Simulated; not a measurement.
# F6PdCs2, BLYP: a self-consistent calculation at fixed positions

Program: an electronic-structure code (development build), plane waves with its own PAW datasets. The cell is strained, with displaced atoms. It was generated, and needn't be a real material.

## Input

Lengths are in Å, energies in eV and positions fractional. Keys for the starting density, mixing and convergence are left out.

```yaml
crystal:
  lattice:
    - [-0.07426, 4.382962, 4.253013]
    - [4.50863, -0.058587, 4.237339]
    - [4.52243, 4.381088, -0.072386]
  atoms:
    - { symbol: F, position: [0.775043, 0.215734, 0.202724] }
    - { symbol: F, position: [0.214289, 0.781126, 0.207799] }
    - { symbol: F, position: [0.205275, 0.79831, 0.788388] }
    - { symbol: F, position: [0.792326, 0.207569, 0.782795] }
    - { symbol: F, position: [0.206949, 0.226007, 0.785107] }
    - { symbol: F, position: [0.804427, 0.787089, 0.197772] }
    - { symbol: Pd, position: [0.985669, 0.002539, 0.00815], spin: 1.0 }
    - { symbol: Cs, position: [0.23584, 0.258176, 0.25046] }
    - { symbol: Cs, position: [0.742705, 0.755922, 0.741618] }
kpoints:
  mp_grid: { grid: [4, 4, 4], shift: [0.5, 0.5, 0.0] }
magnetization:
  spin_polarized: true
scf:
  occupations: { method: fermi_dirac }
hamiltonian:
  pseudopotentials: { kind: paw }
  xc: blyp
basis:
  ecutwfc: 420
```

## Result

- Free energy: -23232.7887 eV per cell, -2581.4210 eV per atom (its zero depends on the PAW datasets)
- Energy extrapolated to zero smearing: -23232.7887 eV per cell
- Valence electrons: 78
- k-points at the start of the run: 32
- Spin: collinear, with every site's spin moment under 0.01 μB

Electrons near each atom are the smooth valence density's integral over a sphere (radii in Å: F 0.96, Pd 1.40, Cs 1.40). The spheres may overlap, only waves up to 11 Å⁻¹ are summed, and the values aren't ionic charges.

| Atom | Electrons |
|---|---|
| F 1 | 6.73 |
| F 2 | 6.71 |
| F 3 | 6.69 |
| F 4 | 6.73 |
| F 5 | 6.71 |
| F 6 | 6.86 |
| Pd 7 | 18.97 |
| Cs 8 | 6.70 |
| Cs 9 | 6.70 |

Long-wave Fourier components of the smooth valence density, as its integral over the cell times exp(-iG·r), in electrons:

| h k l | d, Å | Re | Im |
|---|---|---|---|
| 0 0 1 | 5.127 | 24.5 | -0.32 |
| 1 0 0 | 5.126 | 25.0 | 1.23 |
| 0 1 0 | 5.104 | 23.5 | -0.41 |
| 1 1 1 | 5.014 | 24.9 | 0.55 |
| 0 1 1 | 4.552 | 17.9 | 0.41 |
| 1 0 1 | 4.411 | 17.7 | 0.85 |
| 1 1 0 | 4.280 | 17.8 | 2.04 |
| 1 -1 0 | 3.189 | 9.67 | 1.57 |
| 1 0 -1 | 3.150 | 10.1 | 1.86 |
| 1 1 2 | 3.146 | 10.2 | -0.93 |
| 0 1 -1 | 3.092 | 9.14 | 0.04 |
| 1 2 1 | 3.087 | 9.44 | 1.62 |
| 2 1 1 | 3.052 | 9.21 | 3.51 |
| 1 -1 -1 | 2.743 | 9.46 | 0.66 |

This state isn't known to be the ground state.
